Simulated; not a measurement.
# S8La6, r2SCAN: a self-consistent calculation at fixed positions

Program: an electronic-structure code (development build), plane waves with its own PAW datasets. The cell is a known structure type with other elements put in, then strained and with its atoms displaced. It was generated, and needn't be a real material.

## Input

Lengths are in Å, energies in eV and positions fractional. Keys for the starting density, mixing and convergence are left out.

```yaml
crystal:
  lattice:
    - [-4.229838, 4.284663, 4.531821]
    - [4.209217, -4.138854, 4.365392]
    - [4.540406, 4.449423, -4.386013]
  atoms:
    - { symbol: S, position: [0.184048, 0.184966, 0.18326] }
    - { symbol: S, position: [0.843553, 0.527113, 0.011713] }
    - { symbol: S, position: [0.489851, 0.008051, 0.357268] }
    - { symbol: S, position: [0.021269, 0.86584, 0.501352] }
    - { symbol: S, position: [0.346116, 0.484698, 0.002371] }
    - { symbol: S, position: [0.668121, 0.643302, 0.637737] }
    - { symbol: S, position: [0.996343, 0.307214, 0.515132] }
    - { symbol: S, position: [0.474698, 0.974597, 0.840723] }
    - { symbol: La, position: [0.226372, 0.629605, 0.359814] }
    - { symbol: La, position: [0.354847, 0.243879, 0.631428] }
    - { symbol: La, position: [0.734942, 0.860508, 0.106593] }
    - { symbol: La, position: [0.113814, 0.753156, 0.864045] }
    - { symbol: La, position: [0.614346, 0.368554, 0.253327] }
    - { symbol: La, position: [0.870081, 0.140013, 0.751413] }
kpoints:
  mp_grid: { grid: [3, 3, 3], shift: [0.0, 0.0, 0.0] }
magnetization:
  spin_polarized: false
scf:
  occupations: { method: fermi_dirac, width: 0.1408 }
  lower_state_search: "off"
hamiltonian:
  pseudopotentials: { kind: paw }
  xc: r2scan
basis:
  ecutwfc: 500
```

## Result

- Free energy: -44867.8588 eV per cell, -3204.8471 eV per atom (its zero depends on the PAW datasets)
- Energy extrapolated to zero smearing: -44867.5953 eV per cell
- Valence electrons: 114
- k-points at the start of the run: 14
- Spin: not polarised

Electrons near each atom are the smooth valence density's integral over a sphere (radii in Å: S 1.32, La 1.40). The spheres may overlap, only waves up to 11 Å⁻¹ are summed, and the values aren't ionic charges.

| Atom | Electrons |
|---|---|
| S 1 | 5.39 |
| S 2 | 5.46 |
| S 3 | 5.41 |
| S 4 | 5.47 |
| S 5 | 5.43 |
| S 6 | 5.40 |
| S 7 | 5.45 |
| S 8 | 5.43 |
| La 9 | 8.16 |
| La 10 | 8.23 |
| La 11 | 8.17 |
| La 12 | 8.16 |
| La 13 | 8.18 |
| La 14 | 8.16 |

Long-wave Fourier components of the smooth valence density, as its integral over the cell times exp(-iG·r), in electrons:

| h k l | d, Å | Re | Im |
|---|---|---|---|
| 0 0 1 | 6.400 | -0.74 | 0.43 |
| 1 0 0 | 6.331 | 0.56 | -2.36 |
| 1 0 -1 | 6.251 | -1.10 | -0.69 |
| 0 1 0 | 6.211 | 0.25 | -0.82 |
| 0 1 -1 | 6.123 | -2.46 | 1.07 |
| 1 -1 0 | 5.960 | 1.43 | -2.70 |
| 1 1 -1 | 4.447 | -5.12 | 1.64 |
| 1 -1 -1 | 4.367 | 1.23 | 0.93 |
| 1 -1 1 | 4.357 | -0.39 | 0.52 |
| 1 0 1 | 3.698 | -1.36 | 10.5 |
| 1 1 0 | 3.686 | -1.28 | 6.84 |
| 0 1 1 | 3.676 | -1.30 | 11.5 |
| 1 0 -2 | 3.650 | -2.79 | -4.02 |
| 0 1 -2 | 3.621 | 3.65 | 7.37 |

This state isn't known to be the ground state.
